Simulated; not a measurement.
# ZrLi5Sn4, a composed functional: a self-consistent calculation at fixed positions

Program: an electronic-structure code (development build), plane waves with its own PAW datasets. The cell is a known structure type with other elements put in, at an estimated volume. It was generated, and needn't be a real material.

## Input

Lengths are in Å, energies in eV and positions fractional. Keys for the starting density, mixing and convergence are left out.

```yaml
crystal:
  lattice:
    - [4.665751, 0.0, 0.0]
    - [-2.332875, 4.040659, 0.0]
    - [-2.332875, 1.346886, 10.473996]
  atoms:
    - { symbol: Zr, position: [0.499, 0.501, 0.497] }
    - { symbol: Li, position: [0.591, 0.409, 0.773] }
    - { symbol: Li, position: [0.939, 0.061, 0.817] }
    - { symbol: Sn, position: [0.7673, 0.2327, 0.3019] }
    - { symbol: Sn, position: [0.6785, 0.3215, 0.0355] }
    - { symbol: Li, position: [0.855, 0.145, 0.565] }
    - { symbol: Sn, position: [0.2213, 0.7787, 0.6639] }
    - { symbol: Li, position: [0.06, 0.94, 0.18] }
    - { symbol: Sn, position: [0.3137, 0.6863, 0.9411] }
    - { symbol: Li, position: [0.138, 0.862, 0.414] }
kpoints:
  mp_grid: { grid: [5, 5, 2], shift: [0.0, 0.0, 0.5] }
magnetization:
  spin_polarized: false
scf:
  occupations: { method: cold, width: 0.2902 }
  lower_state_search: "off"
hamiltonian:
  pseudopotentials: { kind: paw }
  xc: { exchange: { b88: 0.18, rpbe: 0.82 }, correlation: lda }
basis:
  ecutwfc: 420
```

## Result

- Free energy: -29643.7690 eV per cell, -2964.3769 eV per atom (its zero depends on the PAW datasets)
- Energy extrapolated to zero smearing: -29643.7682 eV per cell
- Valence electrons: 83
- k-points at the start of the run: 15
- Spin: not polarised

Electrons near each atom are the smooth valence density's integral over a sphere (radii in Å: Zr 1.40, Li 1.40, Sn 1.40). The spheres may overlap, only waves up to 11 Å⁻¹ are summed, and the values aren't ionic charges.

| Atom | Electrons |
|---|---|
| Zr 1 | 9.99 |
| Li 2 | 2.81 |
| Li 3 | 2.60 |
| Sn 4 | 12.34 |
| Sn 5 | 12.42 |
| Li 6 | 2.98 |
| Sn 7 | 12.41 |
| Li 8 | 2.54 |
| Sn 9 | 12.40 |
| Li 10 | 3.00 |

Long-wave Fourier components of the smooth valence density, as its integral over the cell times exp(-iG·r), in electrons:

| h k l | d, Å | Re | Im |
|---|---|---|---|
| 0 0 1 | 10.474 | 0.68 | 2.92 |
| 0 0 2 | 5.237 | 10.8 | 0.97 |
| 1 0 0 | 4.008 | -8.37 | 1.07 |
| 1 -1 -1 | 4.008 | -8.38 | -1.07 |
| 0 1 0 | 4.008 | -8.37 | -1.07 |
| 1 0 -1 | 3.913 | -21.5 | 3.90 |
| 1 -1 0 | 3.913 | -21.5 | -3.90 |
| 0 1 1 | 3.913 | -21.5 | -3.90 |
| 1 0 1 | 3.593 | 15.4 | 0.31 |
| 1 -1 -2 | 3.593 | 15.4 | -0.30 |
| 0 1 -1 | 3.593 | 15.4 | -0.31 |
| 0 0 3 | 3.491 | 16.4 | 5.87 |
| 1 0 -2 | 3.399 | -10.6 | -0.49 |
| 1 -1 1 | 3.399 | -10.6 | 0.49 |

This state isn't known to be the ground state.
